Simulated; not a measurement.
# S4Li2Cr2, r2SCAN: a self-consistent calculation at fixed positions

Program: an electronic-structure code (development build), plane waves with its own PAW datasets. The cell is a known structure type with other elements put in, at an estimated volume. It was generated, and needn't be a real material.

## Input

Lengths are in Å, energies in eV and positions fractional. Keys for the starting density, mixing and convergence are left out.

```yaml
crystal:
  lattice:
    - [1.73892454, 3.01190617, 0.0]
    - [-1.73892454, 1.00397244, 5.76688734]
    - [3.47784907, -2.00793373, 5.76688734]
  atoms:
    - { symbol: S, position: [0.0, 0.4832, 0.2416] }
    - { symbol: S, position: [0.5, 0.9832, 0.7416] }
    - { symbol: S, position: [0.0, 0.5168, 0.7584] }
    - { symbol: S, position: [0.5, 0.0168, 0.2584] }
    - { symbol: Li, position: [0.0, 0.0, 0.0] }
    - { symbol: Li, position: [0.5, 0.5, 0.5] }
    - { symbol: Cr, position: [0.0, 0.0, 0.5] }
    - { symbol: Cr, position: [0.5, 0.5, 0.0] }
kpoints:
  mp_grid: { grid: [5, 4, 3], shift: [0.0, 0.5, 0.5] }
magnetization:
  spin_polarized: true
scf:
  occupations: { method: fermi_dirac }
hamiltonian:
  pseudopotentials: { kind: paw }
  xc: r2scan
basis:
  ecutwfc: 500
```

## Result

- Free energy: -10809.1611 eV per cell, -1351.1451 eV per atom (its zero depends on the PAW datasets)
- Energy extrapolated to zero smearing: -10809.1610 eV per cell
- Valence electrons: 58
- k-points at the start of the run: 18
- Spin: collinear
- Total spin moment of the cell: about 6.0 μB

Electrons near each atom are the smooth valence density's integral over a sphere (radii in Å: S 1.32, Li 1.40, Cr 1.40). The spheres may overlap, only waves up to 11 Å⁻¹ are summed, and the values aren't ionic charges. The spin moments are the program's own, from other spheres that don't overlap.

| Atom | Electrons | Spin moment, μB |
|---|---|---|
| S 1 | 5.54 | -0.04 |
| S 2 | 5.54 | -0.04 |
| S 3 | 5.54 | -0.04 |
| S 4 | 5.54 | -0.04 |
| Li 5 | 2.77 | -0.01 |
| Li 6 | 2.77 | -0.01 |
| Cr 7 | 13.46 | 2.75 |
| Cr 8 | 13.46 | 2.75 |

Long-wave Fourier components of the smooth valence density, as the integral over the cell of the density times exp(-iG·r), in electrons:

| h k l | d, Å | Re | Im |
|---|---|---|---|
| 0 1 1 | 5.767 | -22.6 | 0.00 |
| 0 1 -1 | 2.967 | -14.4 | 0.00 |
| 1 0 -1 | 2.967 | -14.4 | 0.00 |
| 1 0 1 | 2.967 | -14.4 | 0.00 |
| 0 2 2 | 2.883 | 12.4 | 0.00 |
| 1 1 0 | 2.844 | 11.9 | 0.00 |
| 1 -1 0 | 2.844 | 11.9 | 0.00 |
| 0 0 2 | 2.844 | 11.9 | 0.00 |
| 0 2 0 | 2.472 | 26.3 | 0.00 |
| 1 -1 -2 | 2.472 | 26.3 | 0.00 |
| 1 1 2 | 2.472 | 26.3 | 0.00 |
| 1 -2 -1 | 2.272 | -10.4 | 0.00 |
| 1 2 1 | 2.272 | -10.4 | 0.00 |
| 0 1 3 | 2.272 | -10.4 | 0.00 |

This state isn't known to be the ground state.
